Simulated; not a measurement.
# CuN2Be2, PBE with spin-orbit coupling: a self-consistent calculation at fixed positions

Program: an electronic-structure code (development build), plane waves with its own PAW datasets. The cell is a known structure type with other elements put in, at an estimated volume. It was generated, and needn't be a real material.

## Input

Lengths are in Å, energies in eV and positions fractional. Keys for the starting density, mixing and convergence are left out.

```yaml
crystal:
  lattice:
    - [1.449069, 2.509856, 0.0]
    - [-1.449069, 2.509856, 0.0]
    - [0.0, 0.0, 4.989585]
  atoms:
    - { symbol: Cu, position: [0.0, 0.0, 0.0], spin: 1, spin_axis: [0.5, 0.86602, 0.0] }
    - { symbol: "N", position: [0.33333, 0.33334, 0.2759] }
    - { symbol: "N", position: [0.66667, 0.66666, 0.7241] }
    - { symbol: Be, position: [0.33333, 0.33334, 0.622] }
    - { symbol: Be, position: [0.66667, 0.66666, 0.378] }
kpoints:
  mp_grid: { grid: [7, 7, 4], shift: [0.0, 0.0, 0.5] }
magnetization:
  noncollinear: true
  spin_orbit: true
scf:
  occupations: { method: fermi_dirac, width: 0.0358 }
hamiltonian:
  pseudopotentials: { kind: paw_fr }
  xc: pbe
basis:
  ecutwfc: 420
```

## Result

- Free energy: -7580.1622 eV per cell, -1516.0324 eV per atom (its zero depends on the PAW datasets)
- Energy extrapolated to zero smearing: -7580.1569 eV per cell
- Valence electrons: 33
- k-points at the start of the run: 98
- Spin: spinor wavefunctions
- Total spin moment of the cell: about (0.4, 0.7, 0.0) μB

Electrons near each atom are the smooth valence density's integral over a sphere (radii in Å: Cu 1.40, N 1.02, Be 1.31). The spheres may overlap, only waves up to 11 Å⁻¹ are summed, and the values aren't ionic charges. The spin moments are the program's own, under a smooth weight round each atom that overlaps its neighbours', so an atom can show some of a neighbour's spin and they needn't add up to the total.

| Atom | Electrons | Spin moment (x, y, z), μB |
|---|---|---|
| Cu 1 | 18.85 | 0.23, 0.39, 0.00 |
| N 2 | 5.13 | 0.09, 0.16, 0.00 |
| N 3 | 5.13 | 0.09, 0.16, 0.00 |
| Be 4 | 3.91 | 0.04, 0.07, 0.00 |
| Be 5 | 3.91 | 0.04, 0.07, 0.00 |

Long-wave Fourier components of the smooth valence density, as its integral over the cell times exp(-iG·r), in electrons:

| h k l | d, Å | Re | Im |
|---|---|---|---|
| 0 0 1 | 4.990 | 13.7 | 0.00 |
| 0 1 0 | 2.510 | 9.96 | 0.00 |
| 1 0 0 | 2.510 | 9.96 | 0.00 |
| 1 1 0 | 2.510 | 9.96 | 0.00 |
| 0 0 2 | 2.495 | 7.73 | 0.00 |
| 0 1 1 | 2.242 | 8.91 | 0.00 |
| 0 1 -1 | 2.242 | 17.0 | 0.00 |
| 1 0 1 | 2.242 | 8.91 | 0.00 |
| 1 0 -1 | 2.242 | 17.0 | 0.00 |
| 1 1 1 | 2.242 | 17.0 | 0.00 |
| 1 1 -1 | 2.242 | 8.91 | 0.00 |
| 0 1 2 | 1.769 | 12.7 | 0.00 |
| 0 1 -2 | 1.769 | 10.8 | 0.00 |
| 1 0 2 | 1.769 | 12.7 | 0.00 |

This state isn't known to be the ground state.
